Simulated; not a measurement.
# NiCu3Pr2, r2SCAN +U: a self-consistent calculation at fixed positions

Program: an electronic-structure code (development build), plane waves with its own PAW datasets. The cell is a crystal's, with a point defect. It was generated, and needn't be a real material.

## Input

Lengths are in Å, energies in eV and positions fractional. Keys for the starting density, mixing and convergence are left out.

```yaml
crystal:
  lattice:
    - [-2.216642, 3.531525, 3.806085]
    - [4.393215, 0.007949, -0.031213]
    - [2.229393, 3.488059, -3.75735]
  atoms:
    - { symbol: Ni, position: [0.221385, 0.169813, 0.845694] }
    - { symbol: Cu, position: [0.598727, 0.214173, 0.268707] }
    - { symbol: Cu, position: [0.773337, 0.823877, 0.086088] }
    - { symbol: Cu, position: [0.388397, 0.882966, 0.695549] }
    - { symbol: Pr, position: [0.792162, 0.566081, 0.743882] }
    - { symbol: Pr, position: [0.204763, 0.488946, 0.262976] }
kpoints:
  mp_grid: { grid: [4, 5, 4], shift: [0.5, 0.0, 0.5] }
magnetization:
  spin_polarized: false
scf:
  occupations: { method: gaussian, width: 0.0151 }
hamiltonian:
  pseudopotentials: { kind: paw }
  xc: r2scan
  hubbard:
    projectors: all-electron-ortho-atomic
    sites:
      - { species: Ni, l: d, u_eff: 3.81 }
      - { species: Pr, l: f, u_eff: 6.8 }
basis:
  ecutwfc: 500
```

## Result

- Free energy: -39630.0562 eV per cell, -6605.0094 eV per atom (its zero depends on the PAW datasets)
- Energy extrapolated to zero smearing: -39630.0560 eV per cell
- Valence electrons: 101
- k-points at the start of the run: 40
- Spin: not polarised

Electrons near each atom are the smooth valence density's integral over a sphere (radii in Å: Ni 1.38, Cu 1.40, Pr 1.40). The spheres may overlap, only waves up to 11 Å⁻¹ are summed, and the values aren't ionic charges.

| Atom | Electrons |
|---|---|
| Ni 1 | 17.70 |
| Cu 2 | 18.62 |
| Cu 3 | 18.66 |
| Cu 4 | 18.65 |
| Pr 5 | 10.43 |
| Pr 6 | 10.41 |

Eigenvalues of the Hubbard occupation matrices (for one spin):

- Ni 1 3d: 0.88 0.90 0.91 0.92 0.93
- Pr 5 4f: 0.01 0.01 0.01 0.01 0.01 0.01 0.99
- Pr 6 4f: 0.00 0.01 0.01 0.01 0.01 0.01 0.99

Long-wave Fourier components of the smooth valence density, as its integral over the cell times exp(-iG·r), in electrons:

| h k l | d, Å | Re | Im |
|---|---|---|---|
| 1 0 0 | 5.170 | -16.7 | -0.06 |
| 0 0 1 | 5.100 | 15.1 | 3.76 |
| 1 -1 -1 | 3.818 | 18.1 | -1.23 |
| 0 1 0 | 3.771 | 15.8 | -1.36 |
| 1 0 -1 | 3.766 | -16.3 | 5.49 |
| 0 1 1 | 3.730 | -3.99 | 13.4 |
| 1 -1 0 | 3.717 | 1.11 | -9.94 |
| 1 0 1 | 3.510 | 34.1 | 9.91 |
| 2 -1 -1 | 2.671 | -22.4 | 4.44 |
| 1 -1 -2 | 2.656 | 13.7 | 6.16 |
| 1 1 0 | 2.644 | -22.1 | -0.52 |
| 0 1 -1 | 2.620 | 13.9 | -6.22 |
| 2 -1 0 | 2.589 | 28.1 | 12.2 |
| 2 0 0 | 2.585 | -25.6 | -0.13 |

This state isn't known to be the ground state.
